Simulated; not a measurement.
# Na4Mg2Pb2, r2SCAN: a self-consistent calculation at fixed positions

Program: an electronic-structure code (development build), plane waves with its own PAW datasets. The cell is strained, with displaced atoms. It was generated, and needn't be a real material.

## Input

Lengths are in Å, energies in eV and positions fractional. Keys for the starting density, mixing and convergence are left out.

```yaml
crystal:
  lattice:
    - [5.176157, 0.001717, 0.036623]
    - [-2.586591, 4.382289, -0.062619]
    - [0.072895, -0.101832, 10.134154]
  atoms:
    - { symbol: Na, position: [0.329847, 0.64351, 0.56373] }
    - { symbol: Na, position: [0.641386, 0.360066, 0.092566] }
    - { symbol: Na, position: [0.295298, 0.680138, 0.95445] }
    - { symbol: Na, position: [0.698254, 0.27482, 0.416874] }
    - { symbol: Mg, position: [0.917932, 0.97302, 0.265458] }
    - { symbol: Mg, position: [0.995045, 0.949604, 0.746322] }
    - { symbol: Pb, position: [0.296318, 0.674061, 0.276056] }
    - { symbol: Pb, position: [0.60049, 0.199988, 0.711647] }
kpoints:
  mp_grid: { grid: [4, 4, 2], shift: [0.5, 0.0, 0.5] }
magnetization:
  spin_polarized: false
scf:
  occupations: { method: fermi_dirac }
  lower_state_search: "off"
hamiltonian:
  pseudopotentials: { kind: paw }
  xc: r2scan
basis:
  ecutwfc: 500
```

## Result

- Free energy: -33649.8253 eV per cell, -4206.2282 eV per atom (its zero depends on the PAW datasets)
- Energy extrapolated to zero smearing: -33649.8015 eV per cell
- Valence electrons: 84
- k-points at the start of the run: 16
- Spin: not polarised

Electrons near each atom are the smooth valence density's integral over a sphere (radii in Å: Na 1.40, Mg 1.40, Pb 1.40). The spheres may overlap, only waves up to 11 Å⁻¹ are summed, and the values aren't ionic charges.

| Atom | Electrons |
|---|---|
| Na 1 | 8.33 |
| Na 2 | 8.22 |
| Na 3 | 8.22 |
| Na 4 | 8.36 |
| Mg 5 | 8.84 |
| Mg 6 | 8.81 |
| Pb 7 | 12.21 |
| Pb 8 | 12.17 |

Long-wave Fourier components of the smooth valence density, as the integral over the cell of the density times exp(-iG·r), in electrons:

| h k l | d, Å | Re | Im |
|---|---|---|---|
| 0 0 1 | 10.132 | -6.41 | -3.38 |
| 0 0 2 | 5.066 | -18.3 | -2.13 |
| 1 0 0 | 4.458 | -9.06 | -0.43 |
| 1 -1 0 | 4.455 | -17.2 | 2.70 |
| 0 1 0 | 4.383 | 0.37 | 2.77 |
| 1 -1 1 | 4.112 | 11.6 | -3.81 |
| 1 0 1 | 4.084 | 0.78 | -4.44 |
| 1 0 -1 | 4.078 | 1.07 | -0.23 |
| 0 1 -1 | 4.052 | -8.26 | -4.37 |
| 1 -1 -1 | 4.045 | -3.61 | -5.38 |
| 0 1 1 | 3.993 | 2.85 | 10.8 |
| 1 -1 2 | 3.383 | -18.1 | -0.32 |
| 0 0 3 | 3.377 | 12.9 | -1.20 |
| 1 0 2 | 3.350 | -9.58 | 1.69 |

This state isn't known to be the ground state.
